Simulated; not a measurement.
# Li2TeO6, PBE: a self-consistent calculation at fixed positions

Program: an electronic-structure code (development build), plane waves with its own PAW datasets. The cell is a crystal's, with a point defect. It was generated, and needn't be a real material.

## Input

Lengths are in Å, energies in eV and positions fractional. Keys for the starting density, mixing and convergence are left out.

```yaml
crystal:
  lattice:
    - [2.614155, 4.210781, 0.126052]
    - [-2.459193, 4.121313, -0.038306]
    - [0.105542, -2.728912, 4.591399]
  atoms:
    - { symbol: Li, position: [0.273198, 0.312893, 0.896542] }
    - { symbol: Li, position: [0.054513, 0.04895, 0.106462] }
    - { symbol: Te, position: [0.856325, 0.805009, 0.50915] }
    - { symbol: O, position: [0.872186, 0.617129, 0.684636] }
    - { symbol: O, position: [0.196243, 0.892613, 0.723233] }
    - { symbol: O, position: [0.626788, 0.17852, 0.715289] }
    - { symbol: O, position: [0.089116, 0.444497, 0.25952] }
    - { symbol: O, position: [0.714255, 0.113746, 0.276288] }
    - { symbol: O, position: [0.42876, 0.705308, 0.229355] }
kpoints:
  mp_grid: { grid: [4, 5, 4], shift: [0.5, 0.5, 0.5] }
magnetization:
  spin_polarized: false
scf:
  occupations: { method: fermi_dirac }
  lower_state_search: "off"
hamiltonian:
  pseudopotentials: { kind: paw }
  xc: pbe
basis:
  ecutwfc: 420
```

## Result

- Free energy: -10778.7414 eV per cell, -1197.6379 eV per atom (its zero depends on the PAW datasets)
- Energy extrapolated to zero smearing: -10778.5655 eV per cell
- Valence electrons: 58
- k-points at the start of the run: 40
- Spin: not polarised

Electrons near each atom are the smooth valence density's integral over a sphere (radii in Å: Li 1.40, Te 1.40, O 0.95). The spheres may overlap, only waves up to 11 Å⁻¹ are summed, and the values aren't ionic charges.

| Atom | Electrons |
|---|---|
| Li 1 | 3.25 |
| Li 2 | 3.87 |
| Te 3 | 17.33 |
| O 4 | 6.10 |
| O 5 | 5.77 |
| O 6 | 5.68 |
| O 7 | 5.65 |
| O 8 | 5.39 |
| O 9 | 5.38 |

Long-wave Fourier components of the smooth valence density, as its integral over the cell times exp(-iG·r), in electrons:

| h k l | d, Å | Re | Im |
|---|---|---|---|
| 0 0 1 | 4.612 | -13.1 | 0.33 |
| 1 0 0 | 4.272 | 9.26 | 8.73 |
| 0 1 0 | 4.020 | 4.98 | 9.79 |
| 1 1 -1 | 3.966 | 8.97 | -9.39 |
| 0 1 -1 | 3.703 | -1.01 | -15.0 |
| 1 0 -1 | 3.602 | -4.90 | -14.3 |
| 1 1 0 | 3.598 | -4.05 | 12.0 |
| 1 0 1 | 2.812 | -7.18 | -9.32 |
| 1 1 -2 | 2.636 | -4.11 | 5.98 |
| 0 1 1 | 2.627 | -3.66 | -6.46 |
| 1 -1 0 | 2.531 | -0.35 | -1.98 |
| 2 1 -1 | 2.471 | 0.16 | -1.79 |
| 1 2 -1 | 2.398 | 1.12 | 1.37 |
| 0 1 -2 | 2.370 | -2.61 | 6.93 |

This state isn't known to be the ground state.
